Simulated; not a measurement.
# Ba2Co2S4, PBE +U: a self-consistent calculation at fixed positions

Program: an electronic-structure code (development build), plane waves with its own PAW datasets. The cell is strained, with displaced atoms. It was generated, and needn't be a real material.

## Input

Lengths are in Å, energies in eV and positions fractional. Keys for the starting density, mixing and convergence are left out.

```yaml
crystal:
  lattice:
    - [4.508022, 0.040451, 0.009396]
    - [0.079052, 9.061646, 0.059331]
    - [-0.024423, 0.030035, 4.473633]
  atoms:
    - { symbol: Ba, position: [0.755777, 0.193654, 0.747851] }
    - { symbol: Ba, position: [0.254734, 0.796815, 0.182705] }
    - { symbol: Co, position: [0.777863, 0.578226, 0.717013] }
    - { symbol: Co, position: [0.243941, 0.419775, 0.20639] }
    - { symbol: S, position: [0.789109, 0.854672, 0.762537] }
    - { symbol: S, position: [0.291985, 0.155164, 0.24909] }
    - { symbol: S, position: [0.733566, 0.505709, 0.280693] }
    - { symbol: S, position: [0.254999, 0.502162, 0.752399] }
kpoints:
  mp_grid: { grid: [4, 2, 4], shift: [0.5, 0.0, 0.0] }
magnetization:
  spin_polarized: false
scf:
  occupations: { method: fermi_dirac }
  lower_state_search: "off"
hamiltonian:
  pseudopotentials: { kind: paw }
  xc: pbe
  hubbard:
    projectors: all-electron-ortho-atomic
    sites: [{ species: Co, l: d, u_eff: 1.07 }]
total_charge: -1
basis:
  ecutwfc: 420
```

## Result

- Free energy: -25757.6006 eV per cell, -3219.7001 eV per atom (its zero depends on the PAW datasets)
- Energy extrapolated to zero smearing: -25757.5182 eV per cell
- Valence electrons: 79
- k-points at the start of the run: 16
- Spin: not polarised

Electrons near each atom are the smooth valence density's integral over a sphere (radii in Å: Ba 1.40, Co 1.39, S 1.32). The spheres may overlap, only waves up to 11 Å⁻¹ are summed, and the values aren't ionic charges.

| Atom | Electrons |
|---|---|
| Ba 1 | 7.40 |
| Ba 2 | 7.42 |
| Co 3 | 16.94 |
| Co 4 | 16.83 |
| S 5 | 5.40 |
| S 6 | 5.38 |
| S 7 | 5.56 |
| S 8 | 5.54 |

Eigenvalues of the Hubbard occupation matrices (for one spin):

- Co 3 3d: 0.54 0.74 0.90 0.90 0.95
- Co 4 3d: 0.54 0.73 0.89 0.90 0.95

Long-wave Fourier components of the smooth valence density, as its integral over the cell times exp(-iG·r), in electrons:

| h k l | d, Å | Re | Im |
|---|---|---|---|
| 0 1 0 | 9.060 | -27.8 | 0.05 |
| 0 2 0 | 4.530 | 12.4 | -0.61 |
| 1 0 0 | 4.508 | 2.53 | -0.21 |
| 0 0 1 | 4.473 | 2.93 | 0.80 |
| 1 1 0 | 4.064 | -11.9 | 2.83 |
| 0 1 1 | 4.032 | -9.31 | -0.64 |
| 1 -1 0 | 4.007 | 7.70 | -1.57 |
| 0 1 -1 | 3.990 | 10.7 | -1.20 |
| 1 2 0 | 3.224 | 22.1 | 0.64 |
| 0 2 1 | 3.204 | 18.3 | 7.23 |
| 1 0 -1 | 3.181 | 32.0 | -11.9 |
| 1 0 1 | 3.170 | -32.5 | -4.49 |
| 1 -2 0 | 3.167 | -19.5 | 0.91 |
| 0 2 -1 | 3.162 | -21.1 | 5.58 |

This state isn't known to be the ground state.
